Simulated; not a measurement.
# TbN, a composed functional: a self-consistent calculation at fixed positions

Program: an electronic-structure code (development build), plane waves with its own PAW datasets. The cell is strained, with displaced atoms. It was generated, and needn't be a real material.

## Input

Lengths are in Å, energies in eV and positions fractional. Keys for the starting density, mixing and convergence are left out.

```yaml
crystal:
  lattice:
    - [-0.011075, 2.507409, 2.503268]
    - [2.477504, 0.043909, 2.448284]
    - [2.524488, 2.499409, -0.003075]
  atoms:
    - { symbol: Tb, position: [0.995512, 0.979693, 0.008461], spin: 6.0 }
    - { symbol: "N", position: [0.503411, 0.50489, 0.485502] }
kpoints:
  mp_grid: { grid: [4, 4, 4], shift: [0, 0, 0] }
magnetization:
  spin_polarized: true
scf:
  occupations: { method: fermi_dirac }
hamiltonian:
  pseudopotentials: { kind: paw }
  xc: { exchange: pbesol, correlation: pbesol, exx: { coeff: 0.105 } }
basis:
  ecutwfc: 420
```

## Result

The hybrid ran on the mesh above. Its free energy and density were then corrected to a 6×6×6 mesh, by adding the change that a PBEsol run showed between the two meshes.

- Free energy: -10232.1753 eV per cell, -5116.0877 eV per atom (its zero depends on the PAW datasets)
- Valence electrons: 24
- k-points at the start of the run: 36
- Spin: collinear
- Total spin moment of the cell: about 6.0 μB

Electrons near each atom are the smooth valence density's integral over a sphere (radii in Å: Tb 1.40, N 1.02). The spheres may overlap, only waves up to 11 Å⁻¹ are summed, and the values aren't ionic charges. The spin moments are the program's own, from other spheres that don't overlap.

| Atom | Electrons | Spin moment, μB |
|---|---|---|
| Tb 1 | 16.81 | 5.94 |
| N 2 | 4.79 | -0.05 |

Long-wave Fourier components of the smooth valence density, as its integral over the cell times exp(-iG·r), in electrons:

| h k l | d, Å | Re | Im |
|---|---|---|---|
| 1 0 0 | 2.902 | 7.81 | 0.39 |
| 0 0 1 | 2.889 | 7.79 | -0.91 |
| 1 1 1 | 2.885 | 7.73 | 1.02 |
| 0 1 0 | 2.817 | 7.56 | 1.50 |
| 0 1 1 | 2.506 | 12.7 | 0.91 |
| 1 0 1 | 2.481 | 12.6 | -0.03 |
| 1 1 0 | 2.476 | 12.5 | 1.34 |
| 1 0 -1 | 1.782 | 7.91 | 0.34 |
| 1 1 2 | 1.776 | 7.87 | 0.52 |
| 2 1 1 | 1.772 | 7.79 | 0.85 |
| 1 -1 0 | 1.750 | 7.65 | -0.60 |
| 1 2 1 | 1.741 | 7.44 | 1.41 |
| 0 1 -1 | 1.734 | 7.44 | 0.92 |
| 0 1 2 | 1.521 | 3.78 | -0.04 |

This state isn't known to be the ground state. An open f shell has many self-consistent states, and a run often ends in a higher one.
